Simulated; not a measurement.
# GaAs, a composed functional: a self-consistent calculation at fixed positions

Program: an electronic-structure code (development build), plane waves with its own PAW datasets. The cell is a known structure type with other elements put in, then strained and with its atoms displaced. It was generated, and needn't be a real material.

## Input

Lengths are in Å, energies in eV and positions fractional. Keys for the starting density, mixing and convergence are left out.

```yaml
crystal:
  lattice:
    - [0.01319, 2.806018, 2.799084]
    - [2.847608, 0.036044, 2.77623]
    - [2.837372, 2.772928, 0.04628]
  atoms:
    - { symbol: Ga, position: [0.016657, 0.995592, 0.988056] }
    - { symbol: As, position: [0.253143, 0.25958, 0.238733] }
kpoints:
  mp_grid: { grid: [6, 6, 6], shift: [0.5, 0.5, 0.5] }
magnetization:
  spin_polarized: false
scf:
  occupations: { method: fermi_dirac, width: 0.0488 }
  lower_state_search: "off"
hamiltonian:
  pseudopotentials: { kind: paw }
  xc: { exchange: rpw86, correlation: pbe }
basis:
  ecutwfc: 420
```

## Result

- Free energy: -8702.5647 eV per cell, -4351.2823 eV per atom (its zero depends on the PAW datasets)
- Energy extrapolated to zero smearing: -8702.5647 eV per cell
- Valence electrons: 28
- k-points at the start of the run: 108
- Spin: not polarised

Electrons near each atom are the smooth valence density's integral over a sphere (radii in Å: Ga 1.40, As 1.40). The spheres may overlap, only waves up to 11 Å⁻¹ are summed, and the values aren't ionic charges.

| Atom | Electrons |
|---|---|
| Ga 1 | 12.26 |
| As 2 | 14.31 |

Long-wave Fourier components of the smooth valence density, as its integral over the cell times exp(-iG·r), in electrons:

| h k l | d, Å | Re | Im |
|---|---|---|---|
| 1 1 1 | 3.259 | 9.59 | 10.6 |
| 1 0 0 | 3.239 | 9.20 | -11.6 |
| 0 1 0 | 3.202 | 8.77 | -10.3 |
| 0 0 1 | 3.187 | 10.1 | -9.78 |
| 0 1 1 | 2.836 | -0.97 | 0.80 |
| 1 0 1 | 2.771 | -0.86 | -0.74 |
| 1 1 0 | 2.764 | -0.86 | 0.09 |
| 1 2 1 | 1.988 | 14.0 | -0.31 |
| 1 1 2 | 1.983 | 13.9 | 0.94 |
| 2 1 1 | 1.982 | 13.9 | -0.94 |
| 1 -1 0 | 1.981 | 13.9 | -0.63 |
| 1 0 -1 | 1.971 | 13.7 | -1.87 |
| 0 1 -1 | 1.933 | 13.5 | -1.21 |
| 1 2 2 | 1.711 | 5.99 | -5.34 |

This state isn't known to be the ground state.
